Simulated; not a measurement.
# Ba2PrMoO6, r2SCAN: a self-consistent calculation at fixed positions

Program: an electronic-structure code (development build), plane waves with its own PAW datasets. The cell is a known structure type with other elements put in, then strained and with its atoms displaced. It was generated, and needn't be a real material.

## Input

Lengths are in Å, energies in eV and positions fractional. Keys for the starting density, mixing and convergence are left out.

```yaml
crystal:
  lattice:
    - [0.24754, 4.006162, 3.971686]
    - [4.379267, 0.024026, 4.1952]
    - [4.554052, 4.404461, -0.150759]
  atoms:
    - { symbol: Ba, position: [0.239275, 0.261157, 0.263731] }
    - { symbol: Ba, position: [0.738262, 0.762827, 0.745363] }
    - { symbol: Pr, position: [0.500028, 0.495156, 0.502445] }
    - { symbol: Mo, position: [0.994463, 0.997851, 0.011773] }
    - { symbol: O, position: [0.775085, 0.232393, 0.230488] }
    - { symbol: O, position: [0.228758, 0.760821, 0.260147] }
    - { symbol: O, position: [0.240107, 0.746949, 0.752049] }
    - { symbol: O, position: [0.739661, 0.253529, 0.755763] }
    - { symbol: O, position: [0.238175, 0.234973, 0.761337] }
    - { symbol: O, position: [0.775512, 0.763946, 0.246358] }
kpoints:
  mp_grid: { grid: [4, 4, 4], shift: [0.5, 0.0, 0.0] }
magnetization:
  spin_polarized: false
scf:
  occupations: { method: fermi_dirac }
  lower_state_search: standard
hamiltonian:
  pseudopotentials: { kind: paw }
  xc: r2scan
basis:
  ecutwfc: 500
```

## Result

- Free energy: -27268.6598 eV per cell, -2726.8660 eV per atom (its zero depends on the PAW datasets)
- Energy extrapolated to zero smearing: -27268.5030 eV per cell
- Valence electrons: 83
- k-points at the start of the run: 32
- Spin: not polarised

Electrons near each atom are the smooth valence density's integral over a sphere (radii in Å: Ba 1.40, Pr 1.40, Mo 1.40, O 0.95). The spheres may overlap, only waves up to 11 Å⁻¹ are summed, and the values aren't ionic charges.

| Atom | Electrons |
|---|---|
| Ba 1 | 7.36 |
| Ba 2 | 7.36 |
| Pr 3 | 10.90 |
| Mo 4 | 13.08 |
| O 5 | 5.72 |
| O 6 | 5.73 |
| O 7 | 5.69 |
| O 8 | 5.72 |
| O 9 | 5.75 |
| O 10 | 5.77 |

Long-wave Fourier components of the smooth valence density, as its integral over the cell times exp(-iG·r), in electrons:

| h k l | d, Å | Re | Im |
|---|---|---|---|
| 0 0 1 | 5.159 | 1.91 | -0.55 |
| 1 1 1 | 4.908 | 4.08 | -0.53 |
| 0 1 0 | 4.891 | 3.44 | -0.10 |
| 1 0 0 | 4.546 | 4.41 | 0.24 |
| 0 1 1 | 4.326 | 17.8 | -1.82 |
| 1 0 1 | 4.165 | 17.5 | -2.12 |
| 1 1 0 | 4.146 | 17.8 | 1.93 |
| 1 1 2 | 3.163 | 12.0 | -2.84 |
| 0 1 -1 | 3.082 | 11.6 | 0.41 |
| 1 2 1 | 3.029 | 11.4 | -1.68 |
| 1 0 -1 | 2.958 | 10.6 | 3.96 |
| 1 -1 0 | 2.861 | 9.90 | 0.20 |
| 2 1 1 | 2.813 | 9.75 | 0.58 |
| 0 1 2 | 2.670 | 0.65 | -1.21 |

This state isn't known to be the ground state.
